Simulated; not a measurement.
# Er2Co4, PBE +U: a self-consistent calculation at fixed positions

Program: an electronic-structure code (development build), plane waves with its own PAW datasets. The cell is a known structure type with other elements put in, then strained and with its atoms displaced. It was generated, and needn't be a real material.

## Input

Lengths are in Å, energies in eV and positions fractional. Keys for the starting density, mixing and convergence are left out.

```yaml
crystal:
  lattice:
    - [-0.00948, 3.536886, 3.565139]
    - [3.565167, -0.01959, 3.575249]
    - [3.544295, 3.526124, 0.001281]
  atoms:
    - { symbol: Er, position: [0.9226, 0.026734, 0.005188], spin: 3.0 }
    - { symbol: Er, position: [0.229027, 0.258668, 0.295327], spin: 3.0 }
    - { symbol: Co, position: [0.733137, 0.63337, 0.602105], spin: 3.0 }
    - { symbol: Co, position: [0.152382, 0.562194, 0.616163], spin: 3.0 }
    - { symbol: Co, position: [0.631475, 0.629545, 0.131026], spin: 3.0 }
    - { symbol: Co, position: [0.594837, 0.160483, 0.563219], spin: 3.0 }
kpoints:
  mp_grid: { grid: [5, 4, 5], shift: [0.5, 0.0, 0.5] }
magnetization:
  spin_polarized: true
scf:
  occupations: { method: methfessel_paxton, width: 0.0117 }
hamiltonian:
  pseudopotentials: { kind: paw }
  xc: pbe
  hubbard:
    projectors: all-electron-ortho-atomic
    sites: [{ species: Co, l: d, u: 2.27, j: 0.68 }]
basis:
  ecutwfc: 420
```

## Result

- Free energy: -44672.9084 eV per cell, -7445.4847 eV per atom (its zero depends on the PAW datasets)
- Energy extrapolated to zero smearing: -44672.9084 eV per cell
- Valence electrons: 112
- k-points at the start of the run: 51
- Spin: collinear
- Total spin moment of the cell: about 9.8 μB

Electrons near each atom are the smooth valence density's integral over a sphere (radii in Å: Er 1.40, Co 1.39). The spheres may overlap, only waves up to 11 Å⁻¹ are summed, and the values aren't ionic charges. The spin moments are the program's own, from other spheres that don't overlap.

| Atom | Electrons | Spin moment, μB |
|---|---|---|
| Er 1 | 20.27 | 2.49 |
| Er 2 | 20.34 | 2.51 |
| Co 3 | 17.36 | 1.29 |
| Co 4 | 17.42 | 1.33 |
| Co 5 | 16.83 | 1.47 |
| Co 6 | 17.12 | 1.30 |

Long-wave Fourier components of the smooth valence density, as its integral over the cell times exp(-iG·r), in electrons:

| h k l | d, Å | Re | Im |
|---|---|---|---|
| 0 1 0 | 4.126 | -9.14 | -5.64 |
| 1 0 0 | 4.111 | 2.57 | 12.2 |
| 1 1 1 | 4.096 | 9.97 | -10.2 |
| 0 0 1 | 4.094 | -13.4 | -3.87 |
| 1 1 0 | 3.570 | -13.5 | 6.99 |
| 0 1 1 | 3.559 | 6.48 | 3.33 |
| 1 0 1 | 3.541 | 1.73 | 13.5 |
| 1 2 1 | 2.525 | 24.7 | 9.10 |
| 1 -1 0 | 2.521 | 23.1 | 4.80 |
| 0 1 -1 | 2.517 | 26.1 | 9.22 |
| 1 0 -1 | 2.516 | 19.0 | 3.43 |
| 2 1 1 | 2.511 | 27.9 | 21.8 |
| 1 1 2 | 2.500 | 20.9 | 15.1 |
| 1 2 0 | 2.155 | 35.7 | 14.3 |

This state isn't known to be the ground state. An open f shell has many self-consistent states, and a run often ends in a higher one.
